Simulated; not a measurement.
# SnSe4Cu2Cd, PBEsol with spin-orbit coupling: a self-consistent calculation at fixed positions

Program: an electronic-structure code (development build), plane waves with its own PAW datasets. The cell is a known structure type with other elements put in, then strained and with its atoms displaced. It was generated, and needn't be a real material.

## Input

Lengths are in Å, energies in eV and positions fractional. Keys for the starting density, mixing and convergence are left out.

```yaml
crystal:
  lattice:
    - [-0.031293, 5.963521, -0.009474]
    - [5.881469, -0.031293, -0.015221]
    - [2.940258, 2.975556, -5.909527]
  atoms:
    - { symbol: Sn, position: [0.524374, 0.49518, 0.983767] }
    - { symbol: Se, position: [0.641819, 0.629529, 0.252993] }
    - { symbol: Se, position: [0.374147, 0.903222, 0.743749] }
    - { symbol: Se, position: [0.1343, 0.107976, 0.276326] }
    - { symbol: Se, position: [0.914334, 0.378896, 0.720947] }
    - { symbol: Cu, position: [0.732638, 0.241744, 0.495067] }
    - { symbol: Cu, position: [0.26242, 0.763971, 0.515062] }
    - { symbol: Cd, position: [0.015126, 0.008122, 0.984904] }
kpoints:
  mp_grid: { grid: [4, 4, 3], shift: [0.0, 0.5, 0.5] }
magnetization:
  noncollinear: true
  spin_orbit: true
scf:
  occupations: { method: gaussian, width: 0.1052 }
hamiltonian:
  pseudopotentials: { kind: paw_fr }
  xc: pbesol
basis:
  ecutwfc: 420
```

## Result

- Free energy: -49016.1508 eV per cell, -6127.0188 eV per atom (its zero depends on the PAW datasets)
- Energy extrapolated to zero smearing: -49016.1485 eV per cell
- Valence electrons: 136
- k-points at the start of the run: 24
- Spin: spinor wavefunctions, with every site's spin moment under 0.01 μB

Electrons near each atom are the smooth valence density's integral over a sphere (radii in Å: Sn 1.40, Se 1.40, Cu 1.40, Cd 1.40). The spheres may overlap, only waves up to 11 Å⁻¹ are summed, and the values aren't ionic charges.

| Atom | Electrons |
|---|---|
| Sn 1 | 12.14 |
| Se 2 | 15.05 |
| Se 3 | 15.14 |
| Se 4 | 15.00 |
| Se 5 | 15.04 |
| Cu 6 | 18.43 |
| Cu 7 | 18.46 |
| Cd 8 | 18.93 |

Long-wave Fourier components of the smooth valence density, as its integral over the cell times exp(-iG·r), in electrons:

| h k l | d, Å | Re | Im |
|---|---|---|---|
| 0 0 1 | 5.897 | -11.5 | 3.88 |
| 1 0 1 | 5.329 | 11.7 | 2.69 |
| 1 0 0 | 5.315 | 5.48 | -2.31 |
| 0 1 1 | 5.274 | 4.27 | 2.56 |
| 0 1 0 | 5.252 | 11.0 | -1.52 |
| 1 -1 0 | 4.210 | -6.58 | -6.28 |
| 1 1 1 | 4.165 | -5.87 | 0.68 |
| 1 -1 -1 | 3.429 | 57.3 | 43.5 |
| 1 -1 1 | 3.424 | 51.2 | -46.0 |
| 1 1 2 | 3.412 | 58.0 | 45.6 |
| 1 1 0 | 3.393 | 47.2 | -49.3 |
| 1 0 2 | 3.287 | 1.67 | 2.38 |
| 1 0 -1 | 3.277 | 1.17 | -1.27 |
| 0 1 2 | 3.276 | 9.07 | 3.62 |

This state isn't known to be the ground state.
